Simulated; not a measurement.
# In2Ni3Tl2, PBE: a self-consistent calculation at fixed positions

Program: an electronic-structure code (development build), plane waves with its own PAW datasets. The cell is a known structure type with other elements put in, then strained and with its atoms displaced. It was generated, and needn't be a real material.

## Input

Lengths are in Å, energies in eV and positions fractional. Keys for the starting density, mixing and convergence are left out.

```yaml
crystal:
  lattice:
    - [-0.055525, -3.083653, 4.451962]
    - [2.68662, -1.698396, -4.525987]
    - [2.908613, 1.686601, 4.447878]
  atoms:
    - { symbol: In, position: [0.999703, 0.993481, 0.004922] }
    - { symbol: Ni, position: [0.010827, 0.494507, 0.497556] }
    - { symbol: Ni, position: [0.48318, 0.991816, 0.504499] }
    - { symbol: Ni, position: [0.009605, 0.997627, 0.487186] }
    - { symbol: Tl, position: [0.701541, 0.269469, 0.848061] }
    - { symbol: Tl, position: [0.267343, 0.703814, 0.159141] }
    - { symbol: In, position: [0.501774, 0.505536, 0.506962] }
kpoints:
  mp_grid: { grid: [4, 4, 4], shift: [0.0, 0.5, 0.0] }
magnetization:
  spin_polarized: false
scf:
  occupations: { method: fermi_dirac }
  lower_state_search: "off"
hamiltonian:
  pseudopotentials: { kind: paw }
  xc: pbe
basis:
  ecutwfc: 420
```

## Result

- Free energy: -51598.4461 eV per cell, -7371.2066 eV per atom (its zero depends on the PAW datasets)
- Energy extrapolated to zero smearing: -51598.3888 eV per cell
- Valence electrons: 106
- k-points at the start of the run: 32
- Spin: not polarised

Electrons near each atom are the smooth valence density's integral over a sphere (radii in Å: In 1.40, Ni 1.38, Tl 1.40). The spheres may overlap, only waves up to 11 Å⁻¹ are summed, and the values aren't ionic charges.

| Atom | Electrons |
|---|---|
| In 1 | 11.48 |
| Ni 2 | 18.12 |
| Ni 3 | 18.23 |
| Ni 4 | 18.11 |
| Tl 5 | 11.74 |
| Tl 6 | 11.91 |
| In 7 | 11.55 |

Long-wave Fourier components of the smooth valence density, as its integral over the cell times exp(-iG·r), in electrons:

| h k l | d, Å | Re | Im |
|---|---|---|---|
| 0 0 1 | 4.620 | -36.8 | -1.19 |
| 0 1 0 | 4.510 | 11.9 | 0.92 |
| 1 -1 1 | 4.475 | 12.2 | -1.51 |
| 1 0 0 | 4.456 | 11.9 | -3.95 |
| 0 1 -1 | 3.947 | -12.9 | -0.91 |
| 1 -1 0 | 3.931 | -12.8 | -0.78 |
| 1 0 1 | 3.851 | -12.9 | -0.30 |
| 1 0 -1 | 2.806 | 9.82 | 6.27 |
| 0 1 1 | 2.796 | 9.79 | -0.86 |
| 1 -1 2 | 2.785 | 9.87 | 0.66 |
| 1 -2 1 | 2.765 | 13.4 | -0.45 |
| 1 1 0 | 2.728 | 13.0 | 0.02 |
| 2 -1 1 | 2.707 | 12.8 | -2.59 |
| 0 1 -2 | 2.405 | 3.24 | -1.30 |

This state isn't known to be the ground state.
